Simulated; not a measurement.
# CdBi2, a composed functional: a self-consistent calculation at fixed positions

Program: an electronic-structure code (development build), plane waves with its own PAW datasets. The cell is a known structure type with other elements put in, then strained and with its atoms displaced. It was generated, and needn't be a real material.

## Input

Lengths are in Å, energies in eV and positions fractional. Keys for the starting density, mixing and convergence are left out.

```yaml
crystal:
  lattice:
    - [0.080122, 3.408179, 0.115363]
    - [3.493343, 0.080122, 0.002122]
    - [1.782635, 1.521403, -6.751562]
  atoms:
    - { symbol: Cd, position: [0.988948, 0.002013, 0.006834] }
    - { symbol: Bi, position: [0.341775, 0.37091, 0.269492] }
    - { symbol: Bi, position: [0.621881, 0.62481, 0.730674] }
kpoints:
  mp_grid: { grid: [5, 5, 3], shift: [0.5, 0.5, 0.5] }
magnetization:
  spin_polarized: false
scf:
  occupations: { method: gaussian, width: 0.0125 }
  lower_state_search: "off"
hamiltonian:
  pseudopotentials: { kind: paw }
  xc:
    exchange: { pbe: { weight: 1.0, kappa: 0.876, mu: 0.2426 } }
    correlation: pbe
basis:
  ecutwfc: 420
```

## Result

- Free energy: -33151.5937 eV per cell, -11050.5312 eV per atom (its zero depends on the PAW datasets)
- Energy extrapolated to zero smearing: -33151.5936 eV per cell
- Valence electrons: 50
- k-points at the start of the run: 38
- Spin: not polarised

Electrons near each atom are the smooth valence density's integral over a sphere (radii in Å: Cd 1.40, Bi 1.40). The spheres may overlap, only waves up to 11 Å⁻¹ are summed, and the values aren't ionic charges.

| Atom | Electrons |
|---|---|
| Cd 1 | 18.86 |
| Bi 2 | 12.84 |
| Bi 3 | 12.82 |

Long-wave Fourier components of the smooth valence density, as its integral over the cell times exp(-iG·r), in electrons:

| h k l | d, Å | Re | Im |
|---|---|---|---|
| 0 0 1 | 6.799 | 15.1 | -0.78 |
| 0 0 2 | 3.399 | -2.80 | -1.23 |
| 0 1 1 | 3.382 | 3.35 | -0.95 |
| 0 1 0 | 3.380 | 2.06 | -0.35 |
| 1 0 0 | 3.351 | 3.23 | -0.28 |
| 1 0 1 | 3.248 | 2.44 | -0.96 |
| 1 0 -1 | 2.811 | 25.0 | 2.85 |
| 0 1 2 | 2.767 | 24.8 | -1.10 |
| 0 1 -1 | 2.764 | 24.1 | 0.55 |
| 1 0 2 | 2.637 | 22.9 | 1.02 |
| 1 1 1 | 2.494 | 24.1 | 1.75 |
| 1 -1 0 | 2.381 | 22.7 | 2.08 |
| 1 1 0 | 2.379 | 9.90 | 0.48 |
| 1 1 2 | 2.306 | 9.30 | -0.52 |

This state isn't known to be the ground state.
